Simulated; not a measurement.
# Sb4Ho2, PBE: a self-consistent calculation at fixed positions

Program: an electronic-structure code (development build), plane waves with its own PAW datasets. The cell is strained, with displaced atoms. It was generated, and needn't be a real material.

## Input

Lengths are in Å, energies in eV and positions fractional. Keys for the starting density, mixing and convergence are left out.

```yaml
crystal:
  lattice:
    - [5.089401, 2.913452, -0.083036]
    - [1.704744, -2.927789, -0.032737]
    - [0.135755, -0.010274, -8.128738]
  atoms:
    - { symbol: Sb, position: [0.259912, 0.763668, 0.659439] }
    - { symbol: Sb, position: [0.754881, 0.285728, 0.663539] }
    - { symbol: Sb, position: [0.021994, 0.546036, 0.34662] }
    - { symbol: Sb, position: [0.500723, 0.013513, 0.332171] }
    - { symbol: Ho, position: [0.02053, 0.009704, 0.99905] }
    - { symbol: Ho, position: [0.50798, 0.476036, 0.979983] }
kpoints:
  mp_grid: { grid: [3, 5, 3], shift: [0.5, 0.0, 0.5] }
magnetization:
  spin_polarized: false
scf:
  occupations: { method: fermi_dirac }
  lower_state_search: "off"
hamiltonian:
  pseudopotentials: { kind: paw }
  xc: pbe
basis:
  ecutwfc: 420
```

## Result

- Free energy: -48572.6127 eV per cell, -8095.4355 eV per atom (its zero depends on the PAW datasets)
- Energy extrapolated to zero smearing: -48571.9435 eV per cell
- Valence electrons: 102
- k-points at the start of the run: 23
- Spin: not polarised

Electrons near each atom are the smooth valence density's integral over a sphere (radii in Å: Sb 1.40, Ho 1.40). The spheres may overlap, only waves up to 11 Å⁻¹ are summed, and the values aren't ionic charges.

| Atom | Electrons |
|---|---|
| Sb 1 | 13.04 |
| Sb 2 | 13.04 |
| Sb 3 | 13.02 |
| Sb 4 | 13.00 |
| Ho 5 | 19.01 |
| Ho 6 | 19.05 |

Long-wave Fourier components of the smooth valence density, as its integral over the cell times exp(-iG·r), in electrons:

| h k l | d, Å | Re | Im |
|---|---|---|---|
| 0 0 1 | 8.125 | 9.69 | 2.68 |
| 1 0 0 | 5.862 | -0.67 | -3.11 |
| 1 0 1 | 4.818 | -2.20 | -1.93 |
| 1 0 -1 | 4.692 | 0.94 | 1.47 |
| 0 0 2 | 4.063 | 12.6 | 4.27 |
| 0 1 0 | 3.387 | -0.83 | -0.94 |
| 1 0 2 | 3.384 | 2.94 | -3.72 |
| 1 0 -2 | 3.296 | 1.23 | 1.30 |
| 0 1 1 | 3.148 | 3.08 | -7.84 |
| 0 1 -1 | 3.106 | -0.35 | -0.84 |
| 1 1 0 | 2.942 | 27.0 | -0.28 |
| 2 0 0 | 2.931 | 26.0 | -5.59 |
| 1 -1 0 | 2.924 | -8.06 | -7.45 |
| 1 1 1 | 2.793 | 31.4 | 27.3 |

This state isn't known to be the ground state.
